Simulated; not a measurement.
# N2Sm2, r2SCAN +U: a self-consistent calculation at fixed positions

Program: an electronic-structure code (development build), plane waves with its own PAW datasets. The cell is strained, with displaced atoms. It was generated, and needn't be a real material.

## Input

Lengths are in Å, energies in eV and positions fractional. Keys for the starting density, mixing and convergence are left out.

```yaml
crystal:
  lattice:
    - [-2.582459, 5.142774, 2.549883]
    - [2.548824, -0.01564, 2.547528]
    - [2.507837, 2.521403, 0.025346]
  atoms:
    - { symbol: "N", position: [0.985751, 0.99931, 0.992964], spin: 0.0 }
    - { symbol: "N", position: [0.50834, 0.541925, 0.966179], spin: 0.0 }
    - { symbol: Sm, position: [0.220034, 0.74103, 0.523612], spin: 5.0 }
    - { symbol: Sm, position: [0.724553, 0.250344, 0.463409], spin: 5.0 }
kpoints:
  mp_grid: { grid: [3, 6, 6], shift: [0.0, 0.5, 0.5] }
magnetization:
  spin_polarized: true
scf:
  occupations: { method: fermi_dirac }
hamiltonian:
  pseudopotentials: { kind: paw }
  xc: r2scan
  hubbard:
    projectors: all-electron-ortho-atomic
    sites: [{ species: Sm, l: f, u_eff: 4.05 }]
basis:
  ecutwfc: 500
```

## Result

- Free energy: -17290.6870 eV per cell, -4322.6718 eV per atom (its zero depends on the PAW datasets)
- Energy extrapolated to zero smearing: -17290.6868 eV per cell
- Valence electrons: 42
- k-points at the start of the run: 54
- Spin: collinear
- Total spin moment of the cell: about 10.0 μB

Electrons near each atom are the smooth valence density's integral over a sphere (radii in Å: N 1.02, Sm 1.40). The spheres may overlap, only waves up to 11 Å⁻¹ are summed, and the values aren't ionic charges. The spin moments are the program's own, from other spheres that don't overlap.

| Atom | Electrons | Spin moment, μB |
|---|---|---|
| N 1 | 4.82 | -0.16 |
| N 2 | 4.82 | -0.16 |
| Sm 3 | 13.64 | 4.97 |
| Sm 4 | 13.72 | 4.92 |

Long-wave Fourier components of the smooth valence density, as the integral over the cell of the density times exp(-iG·r), in electrons:

| h k l | d, Å | Re | Im |
|---|---|---|---|
| 1 0 0 | 5.913 | 0.34 | 0.76 |
| 0 1 0 | 3.065 | -0.39 | 0.94 |
| 0 1 1 | 3.052 | -2.78 | 0.21 |
| 1 0 1 | 3.042 | 2.99 | 0.55 |
| 2 0 0 | 2.957 | -9.01 | -5.56 |
| 1 -1 0 | 2.955 | -9.87 | -1.45 |
| 1 1 1 | 2.931 | -9.27 | -3.89 |
| 0 0 1 | 2.892 | -9.53 | 0.21 |
| 2 0 1 | 2.550 | 19.2 | 6.36 |
| 1 -1 -1 | 2.536 | 20.1 | 1.59 |
| 1 1 0 | 2.535 | 19.9 | 2.16 |
| 2 -1 0 | 2.358 | 0.01 | 0.04 |
| 2 1 1 | 2.340 | 1.52 | 1.68 |
| 1 0 -1 | 2.305 | -2.45 | 0.45 |

This state isn't known to be the ground state. An open f shell has many self-consistent states, and a run often ends in a higher one.
